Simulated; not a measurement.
# Mo2Ni2O8, PBE: a self-consistent calculation at fixed positions

Program: an electronic-structure code (development build), plane waves with its own PAW datasets. The cell is a known structure type with other elements put in, at an estimated volume. It was generated, and needn't be a real material.

## Input

Lengths are in Å, energies in eV and positions fractional. Keys for the starting density, mixing and convergence are left out.

```yaml
crystal:
  lattice:
    - [4.706527, 0.0, 0.0]
    - [0.0, 5.743219, 0.0]
    - [-0.045148, 0.0, 4.964993]
  atoms:
    - { symbol: Mo, position: [0.0, 0.185, 0.25] }
    - { symbol: Mo, position: [0.0, 0.815, 0.75] }
    - { symbol: Ni, position: [0.5, 0.67338, 0.25] }
    - { symbol: Ni, position: [0.5, 0.32662, 0.75] }
    - { symbol: O, position: [0.2179, 0.8928, 0.0646] }
    - { symbol: O, position: [0.7821, 0.8928, 0.4354] }
    - { symbol: O, position: [0.7821, 0.1072, 0.9354] }
    - { symbol: O, position: [0.2179, 0.1072, 0.5646] }
    - { symbol: O, position: [0.2551, 0.3772, 0.1021] }
    - { symbol: O, position: [0.7449, 0.3772, 0.3979] }
    - { symbol: O, position: [0.7449, 0.6228, 0.8979] }
    - { symbol: O, position: [0.2551, 0.6228, 0.6021] }
kpoints:
  mp_grid: { grid: [4, 3, 4], shift: [0.5, 0.5, 0.5] }
magnetization:
  spin_polarized: false
scf:
  occupations: { method: fermi_dirac }
  lower_state_search: "off"
hamiltonian:
  pseudopotentials: { kind: paw }
  xc: pbe
basis:
  ecutwfc: 420
```

## Result

- Free energy: -26128.2947 eV per cell, -2177.3579 eV per atom (its zero depends on the PAW datasets)
- Energy extrapolated to zero smearing: -26128.1319 eV per cell
- Valence electrons: 112
- k-points at the start of the run: 16
- Spin: not polarised

Electrons near each atom are the smooth valence density's integral over a sphere (radii in Å: Mo 1.40, Ni 1.38, O 0.95). The spheres may overlap, only waves up to 11 Å⁻¹ are summed, and the values aren't ionic charges.

| Atom | Electrons |
|---|---|
| Mo 1 | 13.79 |
| Mo 2 | 13.79 |
| Ni 3 | 17.41 |
| Ni 4 | 17.41 |
| O 5 | 5.70 |
| O 6 | 5.70 |
| O 7 | 5.70 |
| O 8 | 5.70 |
| O 9 | 5.70 |
| O 10 | 5.70 |
| O 11 | 5.70 |
| O 12 | 5.70 |

Long-wave Fourier components of the smooth valence density, as its integral over the cell times exp(-iG·r), in electrons:

| h k l | d, Å | Re | Im |
|---|---|---|---|
| 0 1 0 | 5.743 | -4.56 | 0.00 |
| 1 0 0 | 4.706 | -6.93 | 0.00 |
| 0 1 1 | 3.756 | 6.03 | 0.00 |
| 0 1 -1 | 3.756 | -6.03 | 0.00 |
| 1 1 0 | 3.640 | 23.9 | 0.00 |
| 1 -1 0 | 3.640 | 23.9 | 0.00 |
| 1 1 -1 | 2.946 | 36.1 | 0.00 |
| 1 -1 -1 | 2.946 | -36.1 | 0.00 |
| 1 1 1 | 2.926 | -35.7 | 0.00 |
| 1 -1 1 | 2.926 | 35.7 | 0.00 |
| 0 2 0 | 2.872 | -20.7 | 0.00 |
| 0 2 1 | 2.486 | -13.8 | 0.00 |
| 0 2 -1 | 2.486 | 13.8 | 0.00 |
| 0 0 2 | 2.482 | -21.5 | 0.00 |

This state isn't known to be the ground state.
